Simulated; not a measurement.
# MnMoO3, r2SCAN: a self-consistent calculation at fixed positions

Program: an electronic-structure code (development build), plane waves with its own PAW datasets. The cell is a known structure type with other elements put in, at an estimated volume. It was generated, and needn't be a real material.

## Input

Lengths are in Å, energies in eV and positions fractional. Keys for the starting density, mixing and convergence are left out.

```yaml
crystal:
  lattice:
    - [3.54350178, 0.0, 0.0]
    - [0.0, 3.54350178, 0.0]
    - [0.0, 0.0, 3.54350178]
  atoms:
    - { symbol: Mn, position: [0.0, 0.0, 0.0] }
    - { symbol: Mo, position: [0.5, 0.5, 0.5] }
    - { symbol: O, position: [0.0, 0.5, 0.5] }
    - { symbol: O, position: [0.5, 0.0, 0.5] }
    - { symbol: O, position: [0.5, 0.5, 0.0] }
kpoints:
  mp_grid: { grid: [5, 5, 5], shift: [0.5, 0.5, 0.5] }
magnetization:
  spin_polarized: false
scf:
  occupations: { method: fermi_dirac }
  lower_state_search: "off"
hamiltonian:
  pseudopotentials: { kind: paw }
  xc: r2scan
basis:
  ecutwfc: 500
```

## Result

- Free energy: -10569.6267 eV per cell, -2113.9253 eV per atom (its zero depends on the PAW datasets)
- Energy extrapolated to zero smearing: -10569.4977 eV per cell
- Valence electrons: 47
- k-points at the start of the run: 10
- Spin: not polarised

Electrons near each atom are the smooth valence density's integral over a sphere (radii in Å: Mn 1.40, Mo 1.40, O 0.95). The spheres may overlap, only waves up to 11 Å⁻¹ are summed, and the values aren't ionic charges.

| Atom | Electrons |
|---|---|
| Mn 1 | 14.09 |
| Mo 2 | 15.99 |
| O 3 | 6.09 |
| O 4 | 6.09 |
| O 5 | 6.09 |

Long-wave Fourier components of the smooth valence density, as its integral over the cell times exp(-iG·r), in electrons:

| h k l | d, Å | Re | Im |
|---|---|---|---|
| 0 0 1 | 3.543 | -2.33 | 0.00 |
| 0 1 0 | 3.543 | -2.33 | 0.00 |
| 1 0 0 | 3.543 | -2.33 | 0.00 |
| 0 1 1 | 2.506 | 11.6 | 0.00 |
| 0 1 -1 | 2.506 | 11.6 | 0.00 |
| 1 0 1 | 2.506 | 11.6 | 0.00 |
| 1 0 -1 | 2.506 | 11.6 | 0.00 |
| 1 1 0 | 2.506 | 11.6 | 0.00 |
| 1 -1 0 | 2.506 | 11.6 | 0.00 |
| 1 1 1 | 2.046 | 12.8 | 0.00 |
| 1 1 -1 | 2.046 | 12.8 | 0.00 |
| 1 -1 1 | 2.046 | 12.8 | 0.00 |
| 1 -1 -1 | 2.046 | 12.8 | 0.00 |
| 0 0 2 | 1.772 | 18.0 | 0.00 |

A later search on this cell and these settings reached a state 18 meV per atom lower, so the state above isn't the ground state.
